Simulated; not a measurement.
# Ru8Fe7Mo, PBE: a self-consistent calculation at fixed positions

Program: an electronic-structure code (development build), plane waves with its own PAW datasets. The cell is a crystal's, with a point defect. It was generated, and needn't be a real material.

## Input

Lengths are in Å, energies in eV and positions fractional. Keys for the starting density, mixing and convergence are left out.

```yaml
crystal:
  lattice:
    - [5.952723, 0.004615, 0.008268]
    - [0.008749, 5.971778, 2.960528]
    - [0.008268, -0.018551, 5.958157]
  atoms:
    - { symbol: Ru, position: [0.003902, 0.008282, 0.994947] }
    - { symbol: Ru, position: [0.012983, 0.021807, 0.482318] }
    - { symbol: Ru, position: [0.995514, 0.489358, 0.259446] }
    - { symbol: Ru, position: [0.982025, 0.496385, 0.753686] }
    - { symbol: Ru, position: [0.507419, 0.984409, 0.00391] }
    - { symbol: Ru, position: [0.501198, 0.999492, 0.491208] }
    - { symbol: Ru, position: [0.499642, 0.499072, 0.258711] }
    - { symbol: Ru, position: [0.508059, 0.528018, 0.74126] }
    - { symbol: Fe, position: [0.243485, 0.247196, 0.113942] }
    - { symbol: Fe, position: [0.222704, 0.261601, 0.612068] }
    - { symbol: Fe, position: [0.265989, 0.74858, 0.378426] }
    - { symbol: Fe, position: [0.24057, 0.757128, 0.878563] }
    - { symbol: Fe, position: [0.749739, 0.257004, 0.114589] }
    - { symbol: Mo, position: [0.748227, 0.248757, 0.618244] }
    - { symbol: Fe, position: [0.740969, 0.762269, 0.389474] }
    - { symbol: Fe, position: [0.758955, 0.765578, 0.875799] }
kpoints:
  mp_grid: { grid: [3, 3, 4], shift: [0.0, 0.5, 0.0] }
magnetization:
  spin_polarized: false
scf:
  occupations: { method: fermi_dirac }
  lower_state_search: "off"
hamiltonian:
  pseudopotentials: { kind: paw }
  xc: pbe
basis:
  ecutwfc: 420
```

## Result

- Free energy: -83341.4758 eV per cell, -5208.8422 eV per atom (its zero depends on the PAW datasets)
- Energy extrapolated to zero smearing: -83340.7870 eV per cell
- Valence electrons: 254
- k-points at the start of the run: 19
- Spin: not polarised

Electrons near each atom are the smooth valence density's integral over a sphere (radii in Å: Ru 1.40, Fe 1.40, Mo 1.40). The spheres may overlap, only waves up to 11 Å⁻¹ are summed, and the values aren't ionic charges.

| Atom | Electrons |
|---|---|
| Ru 1 | 15.32 |
| Ru 2 | 15.35 |
| Ru 3 | 15.32 |
| Ru 4 | 15.31 |
| Ru 5 | 15.27 |
| Ru 6 | 15.32 |
| Ru 7 | 15.26 |
| Ru 8 | 15.27 |
| Fe 9 | 15.95 |
| Fe 10 | 16.08 |
| Fe 11 | 15.98 |
| Fe 12 | 15.90 |
| Fe 13 | 16.04 |
| Mo 14 | 13.06 |
| Fe 15 | 16.08 |
| Fe 16 | 16.02 |

Long-wave Fourier components of the smooth valence density, as its integral over the cell times exp(-iG·r), in electrons:

| h k l | d, Å | Re | Im |
|---|---|---|---|
| 0 1 0 | 5.981 | 1.74 | 2.52 |
| 1 0 0 | 5.953 | 2.20 | -0.52 |
| 0 0 1 | 5.346 | -0.48 | -3.03 |
| 0 1 1 | 5.320 | -2.65 | -2.26 |
| 1 1 0 | 4.222 | -3.49 | -10.8 |
| 1 -1 0 | 4.216 | 2.92 | 9.09 |
| 1 0 1 | 3.981 | 1.59 | 6.38 |
| 1 0 -1 | 3.974 | 3.07 | -0.53 |
| 1 1 1 | 3.973 | 3.69 | 0.44 |
| 1 -1 -1 | 3.960 | -4.35 | -6.94 |
| 0 1 -1 | 3.323 | 8.21 | -0.51 |
| 0 2 1 | 3.304 | -0.89 | 3.83 |
| 0 2 0 | 2.990 | -11.6 | 3.82 |
| 0 1 2 | 2.979 | -10.3 | 1.20 |

This state isn't known to be the ground state.
